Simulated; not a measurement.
# Na2N2O6, a composed functional: a self-consistent calculation at fixed positions

Program: an electronic-structure code (development build), plane waves with its own PAW datasets. The cell matches entry 9007563 of the Crystallography Open Database, at 0.991 times its volume per atom.

## Input

Lengths are in Å, energies in eV and positions fractional. Keys for the starting density, mixing and convergence are left out.

```yaml
crystal:
  lattice:
    - [2.53071312, 1.46110425, 5.69248451]
    - [-2.53071312, 1.46110425, 5.69248451]
    - [0.0, -2.92221848, 5.69248451]
  atoms:
    - { symbol: Na, position: [0.0, 0.0, 0.0] }
    - { symbol: Na, position: [0.5, 0.5, 0.5] }
    - { symbol: "N", position: [0.25, 0.25, 0.25] }
    - { symbol: "N", position: [0.75, 0.75, 0.75] }
    - { symbol: O, position: [0.4966, 0.0034, 0.25] }
    - { symbol: O, position: [0.25, 0.4966, 0.0034] }
    - { symbol: O, position: [0.0034, 0.25, 0.4966] }
    - { symbol: O, position: [0.5034, 0.9966, 0.75] }
    - { symbol: O, position: [0.75, 0.5034, 0.9966] }
    - { symbol: O, position: [0.9966, 0.75, 0.5034] }
kpoints:
  mp_grid: { grid: [4, 4, 4], shift: [0.5, 0.5, 0.5] }
magnetization:
  spin_polarized: false
scf:
  occupations: { method: gaussian, width: 0.0183 }
  lower_state_search: "off"
hamiltonian:
  pseudopotentials: { kind: paw }
  xc: { exchange: { pbe: 0.2, b88: 0.8 }, correlation: pbe }
basis:
  ecutwfc: 420
```

## Result

- Free energy: -7150.4301 eV per cell, -715.0430 eV per atom (its zero depends on the PAW datasets)
- Energy extrapolated to zero smearing: -7150.4301 eV per cell
- Valence electrons: 64
- k-points at the start of the run: 10
- Spin: not polarised

Electrons near each atom are the smooth valence density's integral over a sphere (radii in Å: Na 1.40, N 1.02, O 0.95). The spheres may overlap, only waves up to 11 Å⁻¹ are summed, and the values aren't ionic charges.

| Atom | Electrons |
|---|---|
| Na 1 | 8.33 |
| Na 2 | 8.33 |
| N 3 | 6.80 |
| N 4 | 6.80 |
| O 5 | 6.01 |
| O 6 | 6.01 |
| O 7 | 6.01 |
| O 8 | 6.01 |
| O 9 | 6.01 |
| O 10 | 6.01 |

Long-wave Fourier components of the smooth valence density, as its integral over the cell times exp(-iG·r), in electrons:

| h k l | d, Å | Re | Im |
|---|---|---|---|
| 0 1 1 | 3.900 | -2.84 | 0.00 |
| 1 0 1 | 3.900 | -2.84 | 0.00 |
| 1 1 0 | 3.900 | -2.84 | 0.00 |
| 1 2 1 | 3.058 | 28.6 | 0.00 |
| 1 1 2 | 3.058 | 28.6 | 0.00 |
| 2 1 1 | 3.058 | 28.6 | 0.00 |
| 2 2 2 | 2.846 | -18.4 | 0.00 |
| 0 1 -1 | 2.531 | 9.66 | 0.00 |
| 1 0 -1 | 2.531 | 9.66 | 0.00 |
| 1 -1 0 | 2.531 | 9.66 | 0.00 |
| 0 2 1 | 2.312 | 14.0 | 0.00 |
| 1 2 0 | 2.312 | -14.0 | 0.00 |
| 0 1 2 | 2.312 | -14.0 | 0.00 |
| 1 0 2 | 2.312 | 14.0 | 0.00 |

This state isn't known to be the ground state.
